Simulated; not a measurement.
# HSiGaCa, a composed functional: a self-consistent calculation at fixed positions

Program: an electronic-structure code (development build), plane waves with its own PAW datasets. The cell is strained, with displaced atoms. It was generated, and needn't be a real material.

## Input

Lengths are in Å, energies in eV and positions fractional. Keys for the starting density, mixing and convergence are left out.

```yaml
crystal:
  lattice:
    - [4.170225, -0.018223, 0.003004]
    - [-2.100894, 3.49917, -0.013187]
    - [0.003497, -0.015709, 4.887116]
  atoms:
    - { symbol: H, position: [0.666968, 0.335899, 0.951184] }
    - { symbol: Si, position: [0.327889, 0.663082, 0.429569] }
    - { symbol: Ga, position: [0.70389, 0.342575, 0.539614] }
    - { symbol: Ca, position: [0.021044, 0.011489, 0.002812] }
kpoints:
  mp_grid: { grid: [5, 5, 4], shift: [0.0, 0.5, 0.5] }
magnetization:
  spin_polarized: false
scf:
  occupations: { method: fermi_dirac }
  lower_state_search: "off"
hamiltonian:
  pseudopotentials: { kind: paw }
  xc: { exchange: { pbe: 0.82, rpw86: 0.18 }, correlation: pbesol }
basis:
  ecutwfc: 420
```

## Result

- Free energy: -6275.4334 eV per cell, -1568.8584 eV per atom (its zero depends on the PAW datasets)
- Energy extrapolated to zero smearing: -6275.4317 eV per cell
- Valence electrons: 28
- k-points at the start of the run: 50
- Spin: not polarised

Electrons near each atom are the smooth valence density's integral over a sphere (radii in Å: H 0.66, Si 1.40, Ga 1.40, Ca 1.40). The spheres may overlap, only waves up to 11 Å⁻¹ are summed, and the values aren't ionic charges.

| Atom | Electrons |
|---|---|
| H 1 | 0.65 |
| Si 2 | 3.42 |
| Ga 3 | 12.24 |
| Ca 4 | 8.41 |

Long-wave Fourier components of the smooth valence density, as its integral over the cell times exp(-iG·r), in electrons:

| h k l | d, Å | Re | Im |
|---|---|---|---|
| 0 0 1 | 4.887 | -4.56 | 1.75 |
| 1 -1 0 | 3.594 | -1.33 | -7.22 |
| 1 0 0 | 3.566 | 2.23 | 7.83 |
| 0 1 0 | 3.490 | -0.44 | -7.94 |
| 1 -1 1 | 2.902 | 13.4 | 3.53 |
| 1 -1 -1 | 2.889 | 8.85 | 6.30 |
| 1 0 -1 | 2.884 | 10.6 | -6.98 |
| 1 0 1 | 2.878 | 5.19 | -8.21 |
| 0 1 -1 | 2.849 | 7.78 | 6.63 |
| 0 1 1 | 2.831 | 12.4 | 4.28 |
| 0 0 2 | 2.443 | 12.5 | -3.32 |
| 2 -1 0 | 2.085 | 10.8 | -3.54 |
| 1 -2 0 | 2.039 | 11.2 | -0.76 |
| 1 -1 2 | 2.025 | -2.80 | -3.43 |

This state isn't known to be the ground state.
